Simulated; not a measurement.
# Sb4Li4Cu4O2, PBE +U: a self-consistent calculation at fixed positions

Program: an electronic-structure code (development build), plane waves with its own PAW datasets. The cell is a known structure type with other elements put in, at an estimated volume. It was generated, and needn't be a real material.

## Input

Lengths are in Å, energies in eV and positions fractional. Keys for the starting density, mixing and convergence are left out.

```yaml
crystal:
  lattice:
    - [0.0, 3.85467997, 0.0]
    - [3.85467997, 0.0, 0.0]
    - [3.85467997, 3.85467997, -15.37000993]
  atoms:
    - { symbol: Sb, position: [0.12149, 0.12149, 0.37851] }
    - { symbol: Sb, position: [0.12149, 0.12149, 0.87851] }
    - { symbol: Sb, position: [0.87851, 0.87851, 0.12149] }
    - { symbol: Sb, position: [0.87851, 0.87851, 0.62149] }
    - { symbol: Li, position: [0.3188, 0.3188, 0.1812] }
    - { symbol: Li, position: [0.3188, 0.3188, 0.6812] }
    - { symbol: Li, position: [0.6812, 0.6812, 0.3188] }
    - { symbol: Li, position: [0.6812, 0.6812, 0.8188] }
    - { symbol: Cu, position: [0.5, 0.0, 0.0], spin: 1.0 }
    - { symbol: Cu, position: [0.5, 0.0, 0.5], spin: 1.0 }
    - { symbol: Cu, position: [0.0, 0.5, 0.0], spin: 1.0 }
    - { symbol: Cu, position: [0.0, 0.5, 0.5], spin: 1.0 }
    - { symbol: O, position: [0.5, 0.5, 0.0] }
    - { symbol: O, position: [0.5, 0.5, 0.5] }
kpoints:
  mp_grid: { grid: [5, 5, 2], shift: [0.5, 0.5, 0.0] }
magnetization:
  spin_polarized: true
scf:
  occupations: { method: fermi_dirac }
hamiltonian:
  pseudopotentials: { kind: paw }
  xc: pbe
  hubbard:
    projectors: all-electron-ortho-atomic
    sites: [{ species: Cu, l: d, u_eff: 6.75 }]
basis:
  ecutwfc: 420
```

## Result

- Free energy: -54385.3529 eV per cell, -3884.6681 eV per atom (its zero depends on the PAW datasets)
- Energy extrapolated to zero smearing: -54385.2329 eV per cell
- Valence electrons: 160
- k-points at the start of the run: 18
- Spin: collinear, with every site's spin moment under 0.01 μB

Electrons near each atom are the smooth valence density's integral over a sphere (radii in Å: Sb 1.40, Li 1.40, Cu 1.40, O 0.95). The spheres may overlap, only waves up to 11 Å⁻¹ are summed, and the values aren't ionic charges.

| Atom | Electrons |
|---|---|
| Sb 1 | 13.17 |
| Sb 2 | 13.17 |
| Sb 3 | 13.17 |
| Sb 4 | 13.17 |
| Li 5 | 2.56 |
| Li 6 | 2.56 |
| Li 7 | 2.56 |
| Li 8 | 2.56 |
| Cu 9 | 19.16 |
| Cu 10 | 19.16 |
| Cu 11 | 19.16 |
| Cu 12 | 19.16 |
| O 13 | 5.70 |
| O 14 | 5.70 |

Long-wave Fourier components of the smooth valence density, as its integral over the cell times exp(-iG·r), in electrons:

| h k l | d, Å | Re | Im |
|---|---|---|---|
| 0 0 2 | 7.685 | 79.4 | 0.00 |
| 0 0 4 | 3.842 | 30.5 | 0.00 |
| 0 1 0 | 3.739 | 16.7 | 0.00 |
| 0 1 2 | 3.739 | 16.7 | 0.00 |
| 1 0 0 | 3.739 | 16.7 | 0.00 |
| 1 0 2 | 3.739 | 16.7 | 0.00 |
| 0 1 4 | 3.080 | -25.8 | 0.00 |
| 0 1 -2 | 3.080 | -25.8 | 0.00 |
| 1 0 4 | 3.080 | -25.8 | 0.00 |
| 1 0 -2 | 3.080 | -25.8 | 0.00 |
| 1 1 2 | 2.726 | -8.05 | 0.00 |
| 1 -1 0 | 2.726 | -8.06 | 0.00 |
| 1 1 0 | 2.569 | -49.0 | 0.00 |
| 1 1 4 | 2.569 | -49.0 | 0.00 |

This state isn't known to be the ground state.
